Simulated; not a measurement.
# Se2Cr2, PBE: a self-consistent calculation at fixed positions

Program: an electronic-structure code (development build), plane waves with its own PAW datasets. The system is an isolated atom, molecule or cluster in a periodic box.

## Input

Lengths are in Å, energies in eV and positions fractional. Keys for the starting density, mixing and convergence are left out.

```yaml
crystal:
  lattice:
    - [15.906661, 0.0, 0.0]
    - [0.0, 15.906661, 0.0]
    - [0.0, 0.0, 15.906661]
  atoms:
    - { symbol: Se, position: [0.5, 0.5, 0.5] }
    - { symbol: Cr, position: [0.384353238, 0.5, 0.399778811], spin: 3 }
    - { symbol: Se, position: [0.444870862, 0.389093517, 0.313977937] }
    - { symbol: Cr, position: [0.560517625, 0.389093517, 0.414199126], spin: 3 }
kpoints:
  mp_grid: { grid: [1, 1, 1], shift: [0.0, 0.0, 0.0] }
magnetization:
  spin_polarized: true
scf:
  occupations: { method: gaussian, width: 0.0463 }
hamiltonian:
  pseudopotentials: { kind: paw }
  xc: pbe
basis:
  ecutwfc: 420
```

## Result

- Free energy: -17690.1226 eV per cell, -4422.5306 eV per atom (its zero depends on the PAW datasets)
- Energy extrapolated to zero smearing: -17690.1226 eV per cell
- Valence electrons: 60
- k-points at the start of the run: 1
- Spin: collinear
- Total spin moment of the cell: about 8.0 μB

Electrons near each atom are the smooth valence density's integral over a sphere (radii in Å: Se 1.40, Cr 1.40). The spheres may overlap, only waves up to 11 Å⁻¹ are summed, and the values aren't ionic charges. The spin moments are the program's own, from other spheres that don't overlap.

| Atom | Electrons | Spin moment, μB |
|---|---|---|
| Se 1 | 14.97 | -0.24 |
| Cr 2 | 12.94 | 3.51 |
| Se 3 | 14.97 | -0.24 |
| Cr 4 | 12.94 | 3.51 |

Long-wave Fourier components of the smooth valence density, as its integral over the cell times exp(-iG·r), in electrons:

| h k l | d, Å | Re | Im |
|---|---|---|---|
| 0 0 1 | 15.907 | -44.7 | -29.6 |
| 0 1 0 | 15.907 | -52.1 | -18.9 |
| 1 0 0 | 15.907 | -53.7 | -9.40 |
| 0 1 1 | 11.248 | 26.2 | 35.4 |
| 0 1 -1 | 11.248 | 53.5 | -12.9 |
| 1 0 1 | 11.248 | 32.6 | 30.8 |
| 1 0 -1 | 11.248 | 47.7 | -20.8 |
| 1 1 0 | 11.248 | 46.1 | 26.5 |
| 1 -1 0 | 11.248 | 46.9 | -8.30 |
| 1 1 1 | 9.184 | -17.5 | -35.0 |
| 1 1 -1 | 9.184 | -56.4 | 3.55 |
| 1 -1 1 | 9.184 | -40.2 | -17.4 |
| 1 -1 -1 | 9.184 | -28.8 | 27.3 |
| 0 0 2 | 7.953 | 14.6 | 34.4 |

This state isn't known to be the ground state.
